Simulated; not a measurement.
# Na2Se2, LDA with spin-orbit coupling: a self-consistent calculation at fixed positions

Program: an electronic-structure code (development build), plane waves with its own PAW datasets. The cell is a crystal's, with a point defect. It was generated, and needn't be a real material.

## Input

Lengths are in Å, energies in eV and positions fractional. Keys for the starting density, mixing and convergence are left out.

```yaml
crystal:
  lattice:
    - [4.23883, 0.003343, -0.063077]
    - [1.585505, 3.951213, 0.012066]
    - [-1.184962, 2.215148, 7.523662]
  atoms:
    - { symbol: Na, position: [0.068916, 0.003912, 0.998875] }
    - { symbol: Se, position: [0.585802, 0.964108, 0.46912] }
    - { symbol: Na, position: [0.803048, 0.54852, 0.24819] }
    - { symbol: Se, position: [0.276351, 0.506997, 0.752557] }
kpoints:
  mp_grid: { grid: [5, 5, 3], shift: [0.0, 0.5, 0.0] }
magnetization:
  noncollinear: true
  spin_orbit: true
scf:
  occupations: { method: fermi_dirac }
hamiltonian:
  pseudopotentials: { kind: paw_fr }
  xc: lda
basis:
  ecutwfc: 420
```

## Result

- Free energy: -13699.9067 eV per cell, -3424.9767 eV per atom (its zero depends on the PAW datasets)
- Energy extrapolated to zero smearing: -13699.8358 eV per cell
- Valence electrons: 50
- k-points at the start of the run: 38
- Spin: spinor wavefunctions, with every site's spin moment under 0.01 μB

Electrons near each atom are the smooth valence density's integral over a sphere (radii in Å: Na 1.40, Se 1.40). The spheres may overlap, only waves up to 11 Å⁻¹ are summed, and the values aren't ionic charges.

| Atom | Electrons |
|---|---|
| Na 1 | 8.21 |
| Se 2 | 14.66 |
| Na 3 | 8.26 |
| Se 4 | 14.63 |

Long-wave Fourier components of the smooth valence density, as its integral over the cell times exp(-iG·r), in electrons:

| h k l | d, Å | Re | Im |
|---|---|---|---|
| 0 0 1 | 7.485 | -6.10 | 3.87 |
| 0 1 1 | 3.856 | -2.80 | -10.7 |
| 1 0 -1 | 3.815 | -3.36 | -7.22 |
| 1 0 0 | 3.793 | -3.86 | -2.10 |
| 0 1 0 | 3.778 | 0.05 | 5.20 |
| 0 0 2 | 3.742 | -0.95 | 5.28 |
| 1 1 0 | 3.519 | -6.73 | 6.53 |
| 1 1 1 | 3.217 | 0.84 | 2.29 |
| 0 1 2 | 3.159 | 33.3 | 3.57 |
| 1 1 -1 | 3.153 | 32.0 | -14.7 |
| 1 0 -2 | 3.107 | -1.41 | 10.5 |
| 1 0 1 | 3.072 | 33.7 | -10.6 |
| 0 1 -1 | 3.035 | -6.05 | 4.04 |
| 1 1 2 | 2.598 | -2.82 | -7.79 |

This state isn't known to be the ground state.
